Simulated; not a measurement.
# Ru2Sb4, r2SCAN: a self-consistent calculation at fixed positions

Program: an electronic-structure code (development build), plane waves with its own PAW datasets. The cell is a known structure type with other elements put in, at an estimated volume. It was generated, and needn't be a real material.

## Input

Lengths are in Å, energies in eV and positions fractional. Keys for the starting density, mixing and convergence are left out.

```yaml
crystal:
  lattice:
    - [5.780508, 0.0, 0.0]
    - [0.0, 6.602476, 0.0]
    - [0.0, 0.0, 3.20158]
  atoms:
    - { symbol: Ru, position: [0.0, 0.0, 0.0] }
    - { symbol: Ru, position: [0.5, 0.5, 0.5] }
    - { symbol: Sb, position: [0.17067, 0.36607, 0.0] }
    - { symbol: Sb, position: [0.82933, 0.63393, 0.0] }
    - { symbol: Sb, position: [0.67067, 0.13393, 0.5] }
    - { symbol: Sb, position: [0.32933, 0.86607, 0.5] }
kpoints:
  mp_grid: { grid: [3, 3, 6], shift: [0.5, 0.5, 0.0] }
magnetization:
  spin_polarized: false
scf:
  occupations: { method: fermi_dirac }
  lower_state_search: "off"
hamiltonian:
  pseudopotentials: { kind: paw }
  xc: r2scan
basis:
  ecutwfc: 500
```

## Result

- Free energy: -37779.1469 eV per cell, -6296.5245 eV per atom (its zero depends on the PAW datasets)
- Energy extrapolated to zero smearing: -37779.1398 eV per cell
- Valence electrons: 92
- k-points at the start of the run: 16
- Spin: not polarised

Electrons near each atom are the smooth valence density's integral over a sphere (radii in Å: Ru 1.40, Sb 1.40). The spheres may overlap, only waves up to 11 Å⁻¹ are summed, and the values aren't ionic charges.

| Atom | Electrons |
|---|---|
| Ru 1 | 15.39 |
| Ru 2 | 15.39 |
| Sb 3 | 13.34 |
| Sb 4 | 13.34 |
| Sb 5 | 13.34 |
| Sb 6 | 13.34 |

Long-wave Fourier components of the smooth valence density, as its integral over the cell times exp(-iG·r), in electrons:

| h k l | d, Å | Re | Im |
|---|---|---|---|
| 1 1 0 | 4.349 | 10.6 | 0.00 |
| 1 -1 0 | 4.349 | 10.6 | 0.00 |
| 0 2 0 | 3.301 | 16.7 | 0.00 |
| 2 0 0 | 2.890 | -0.02 | 0.00 |
| 0 1 1 | 2.881 | -4.19 | 0.00 |
| 0 1 -1 | 2.881 | -4.19 | 0.00 |
| 1 2 0 | 2.867 | 29.6 | 0.00 |
| 1 -2 0 | 2.867 | -29.6 | 0.00 |
| 1 0 1 | 2.801 | 34.4 | 0.00 |
| 1 0 -1 | 2.801 | 34.4 | 0.00 |
| 2 1 0 | 2.648 | -19.9 | 0.00 |
| 2 -1 0 | 2.648 | 19.9 | 0.00 |
| 1 1 1 | 2.578 | -20.3 | 0.00 |
| 1 1 -1 | 2.578 | -20.3 | 0.00 |

This state isn't known to be the ground state.
